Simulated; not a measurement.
# EuSi2Al2, r2SCAN: a self-consistent calculation at fixed positions

Program: an electronic-structure code (development build), plane waves with its own PAW datasets. The cell matches entry 1519097 of the Crystallography Open Database, at 1.005 times its volume per atom.

## Input

Lengths are in Å, energies in eV and positions fractional. Keys for the starting density, mixing and convergence are left out.

```yaml
crystal:
  lattice:
    - [2.093967, 3.626856, 0.0]
    - [-2.093967, 3.626856, 0.0]
    - [0.0, 0.0, 7.27104]
  atoms:
    - { symbol: Eu, position: [0.0, 0.0, 0.0] }
    - { symbol: Si, position: [0.33333, 0.33334, 0.2617] }
    - { symbol: Si, position: [0.66667, 0.66666, 0.7383] }
    - { symbol: Al, position: [0.33333, 0.33334, 0.6298] }
    - { symbol: Al, position: [0.66667, 0.66666, 0.3702] }
kpoints:
  mp_grid: { grid: [5, 5, 3], shift: [0.0, 0.0, 0.5] }
magnetization:
  spin_polarized: false
scf:
  occupations: { method: fermi_dirac }
  lower_state_search: standard
hamiltonian:
  pseudopotentials: { kind: paw }
  xc: r2scan
basis:
  ecutwfc: 500
```

## Result

- Free energy: -11133.7602 eV per cell, -2226.7520 eV per atom (its zero depends on the PAW datasets)
- Energy extrapolated to zero smearing: -11133.6905 eV per cell
- Valence electrons: 31
- k-points at the start of the run: 38 (the crystal's symmetry wasn't imposed)
- Spin: not polarised

Electrons near each atom are the smooth valence density's integral over a sphere (radii in Å: Eu 1.40, Si 1.40, Al 1.40). The spheres may overlap, only waves up to 11 Å⁻¹ are summed, and the values aren't ionic charges.

| Atom | Electrons |
|---|---|
| Eu 1 | 14.71 |
| Si 2 | 3.43 |
| Si 3 | 3.43 |
| Al 4 | 2.05 |
| Al 5 | 2.05 |

Long-wave Fourier components of the smooth valence density, as its integral over the cell times exp(-iG·r), in electrons:

| h k l | d, Å | Re | Im |
|---|---|---|---|
| 0 0 1 | 7.271 | 11.5 | 0.00 |
| 0 0 2 | 3.635 | 7.52 | 0.00 |
| 1 0 0 | 3.627 | 8.48 | 0.00 |
| 0 1 0 | 3.627 | 8.49 | 0.00 |
| 1 1 0 | 3.627 | 8.48 | 0.00 |
| 0 1 1 | 3.245 | 9.23 | 0.00 |
| 0 1 -1 | 3.245 | 12.3 | 0.00 |
| 1 0 1 | 3.245 | 9.23 | 0.00 |
| 1 0 -1 | 3.245 | 12.3 | 0.00 |
| 1 1 1 | 3.245 | 12.3 | 0.00 |
| 1 1 -1 | 3.245 | 9.23 | 0.00 |
| 1 0 2 | 2.568 | 8.77 | 0.00 |
| 1 0 -2 | 2.568 | 8.97 | 0.00 |
| 0 1 2 | 2.568 | 8.77 | 0.00 |

This state isn't known to be the ground state.
